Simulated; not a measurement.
# Ru6Tb3Si6, r2SCAN: a self-consistent calculation at fixed positions

Program: an electronic-structure code (development build), plane waves with its own PAW datasets. The cell is a slab in vacuum. It was generated, and needn't be a real material.

## Input

Lengths are in Å, energies in eV and positions fractional. Keys for the starting density, mixing and convergence are left out.

```yaml
crystal:
  lattice:
    - [4.040307, 0.0, 0.0]
    - [2.203664, 5.18433, 0.0]
    - [0.0, 0.0, 21.325092]
  atoms:
    - { symbol: Ru, position: [0.140897, 0.706261, 0.108652] }
    - { symbol: Ru, position: [0.943351, 0.042139, 0.285714] }
    - { symbol: Ru, position: [0.817755, 0.33426, 0.46282] }
    - { symbol: Ru, position: [0.718348, 0.541159, 0.021302] }
    - { symbol: Ru, position: [0.561678, 0.837663, 0.202914] }
    - { symbol: Ru, position: [0.375039, 0.198915, 0.375365] }
    - { symbol: Tb, position: [0.813897, 0.296304, 0.153807] }
    - { symbol: Tb, position: [0.694937, 0.597383, 0.331933] }
    - { symbol: Tb, position: [0.513624, 0.927817, 0.507612] }
    - { symbol: Si, position: [0.343341, 0.32766, 0.042093] }
    - { symbol: Si, position: [0.173485, 0.661457, 0.2233] }
    - { symbol: Si, position: [0.967343, 0.986074, 0.39604] }
    - { symbol: Si, position: [0.517461, 0.9176, 0.089797] }
    - { symbol: Si, position: [0.379389, 0.216568, 0.268107] }
    - { symbol: Si, position: [0.199957, 0.542433, 0.444757] }
kpoints:
  mp_grid: { grid: [5, 4, 1], shift: [0.5, 0.5, 0.0] }
magnetization:
  spin_polarized: false
scf:
  occupations: { method: fermi_dirac }
  lower_state_search: standard
hamiltonian:
  pseudopotentials: { kind: paw }
  xc: r2scan
basis:
  ecutwfc: 500
```

## Result

- Free energy: -69039.1391 eV per cell, -4602.6093 eV per atom (its zero depends on the PAW datasets)
- Energy extrapolated to zero smearing: -69038.8783 eV per cell
- Valence electrons: 177
- k-points at the start of the run: 10
- Spin: not polarised

Electrons near each atom are the smooth valence density's integral over a sphere (radii in Å: Ru 1.40, Tb 1.40, Si 1.40). The spheres may overlap, only waves up to 11 Å⁻¹ are summed, and the values aren't ionic charges.

| Atom | Electrons |
|---|---|
| Ru 1 | 15.49 |
| Ru 2 | 15.75 |
| Ru 3 | 15.48 |
| Ru 4 | 15.20 |
| Ru 5 | 15.66 |
| Ru 6 | 15.71 |
| Tb 7 | 16.82 |
| Tb 8 | 16.84 |
| Tb 9 | 16.77 |
| Si 10 | 3.75 |
| Si 11 | 4.23 |
| Si 12 | 4.15 |
| Si 13 | 3.97 |
| Si 14 | 4.42 |
| Si 15 | 3.93 |

Long-wave Fourier components of the smooth valence density, as its integral over the cell times exp(-iG·r), in electrons:

| h k l | d, Å | Re | Im |
|---|---|---|---|
| 0 0 1 | 21.325 | -14.3 | -103 |
| 0 0 2 | 10.662 | 8.89 | -1.38 |
| 0 0 3 | 7.108 | -11.8 | -24.5 |
| 0 0 4 | 5.331 | 5.99 | -5.64 |
| 0 1 0 | 5.184 | -2.23 | 0.20 |
| 0 1 1 | 5.038 | -22.1 | 14.6 |
| 0 1 -1 | 5.038 | -21.8 | 18.9 |
| 0 1 2 | 4.662 | 3.61 | -1.71 |
| 0 1 -2 | 4.662 | -33.0 | -5.74 |
| 0 0 5 | 4.265 | -15.9 | 8.05 |
| 0 1 3 | 4.189 | -29.2 | 21.9 |
| 0 1 -3 | 4.189 | -7.15 | -23.5 |
| 1 1 0 | 3.808 | -2.53 | -32.9 |
| 1 1 1 | 3.749 | 2.70 | -1.46 |

This state isn't known to be the ground state.
